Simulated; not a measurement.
# Ag2S5Ta2, PBE0: a self-consistent calculation at fixed positions

Program: an electronic-structure code (development build), plane waves with its own PAW datasets. The cell is a crystal's, with a point defect. It was generated, and needn't be a real material.

## Input

Lengths are in Å, energies in eV and positions fractional. Keys for the starting density, mixing and convergence are left out.

```yaml
crystal:
  lattice:
    - [3.284085, 0.029569, 0.120839]
    - [1.580457, -7.119177, 0.18371]
    - [-0.277391, 0.135886, -7.85039]
  atoms:
    - { symbol: Ag, position: [0.999854, 0.988279, 0.75493] }
    - { symbol: Ag, position: [0.016352, 0.984605, 0.244905] }
    - { symbol: S, position: [0.877631, 0.214685, 0.014714] }
    - { symbol: S, position: [0.719553, 0.655683, 0.841479] }
    - { symbol: S, position: [0.327268, 0.339173, 0.329875] }
    - { symbol: Ta, position: [0.256528, 0.476737, 0.011381] }
    - { symbol: Ta, position: [0.752305, 0.501799, 0.507171] }
    - { symbol: S, position: [0.666224, 0.653511, 0.192322] }
    - { symbol: S, position: [0.336538, 0.341381, 0.702961] }
kpoints:
  mp_grid: { grid: [4, 2, 1], shift: [0, 0, 0] }
magnetization:
  spin_polarized: false
scf:
  occupations: { method: fermi_dirac }
hamiltonian:
  pseudopotentials: { kind: paw }
  xc: pbe0
basis:
  ecutwfc: 420
```

## Result

The hybrid ran on the mesh above. Its free energy and density were then corrected to a 6×3×3 mesh, by adding the change that a PBE run showed between the two meshes.

- Free energy: -39564.4888 eV per cell, -4396.0543 eV per atom (its zero depends on the PAW datasets)
- Valence electrons: 94
- k-points at the start of the run: 6
- Spin: not polarised

Electrons near each atom are the smooth valence density's integral over a sphere (radii in Å: Ag 1.40, S 1.32, Ta 1.40). The spheres may overlap, only waves up to 11 Å⁻¹ are summed, and the values aren't ionic charges.

| Atom | Electrons |
|---|---|
| Ag 1 | 17.86 |
| Ag 2 | 17.89 |
| S 3 | 5.51 |
| S 4 | 5.46 |
| S 5 | 5.52 |
| Ta 6 | 11.30 |
| Ta 7 | 11.03 |
| S 8 | 5.48 |
| S 9 | 5.44 |

Long-wave Fourier components of the smooth valence density, as its integral over the cell times exp(-iG·r), in electrons:

| h k l | d, Å | Re | Im |
|---|---|---|---|
| 0 0 1 | 7.831 | 7.08 | -0.86 |
| 0 1 0 | 7.130 | 2.23 | -3.80 |
| 0 1 -1 | 5.368 | 1.32 | 0.20 |
| 0 1 1 | 5.181 | 2.24 | 0.70 |
| 0 0 2 | 3.916 | -18.6 | -0.67 |
| 0 2 0 | 3.565 | 34.5 | 5.19 |
| 0 1 -2 | 3.485 | -36.8 | -6.48 |
| 0 1 2 | 3.382 | -37.3 | -5.02 |
| 0 2 -1 | 3.289 | -2.35 | -3.79 |
| 1 0 0 | 3.208 | 23.5 | 0.86 |
| 0 2 1 | 3.202 | -2.04 | -3.25 |
| 1 1 0 | 3.180 | 21.9 | -0.13 |
| 1 0 -1 | 3.036 | 4.41 | -7.58 |
| 1 1 -1 | 3.031 | 3.39 | 8.41 |

This state isn't known to be the ground state.
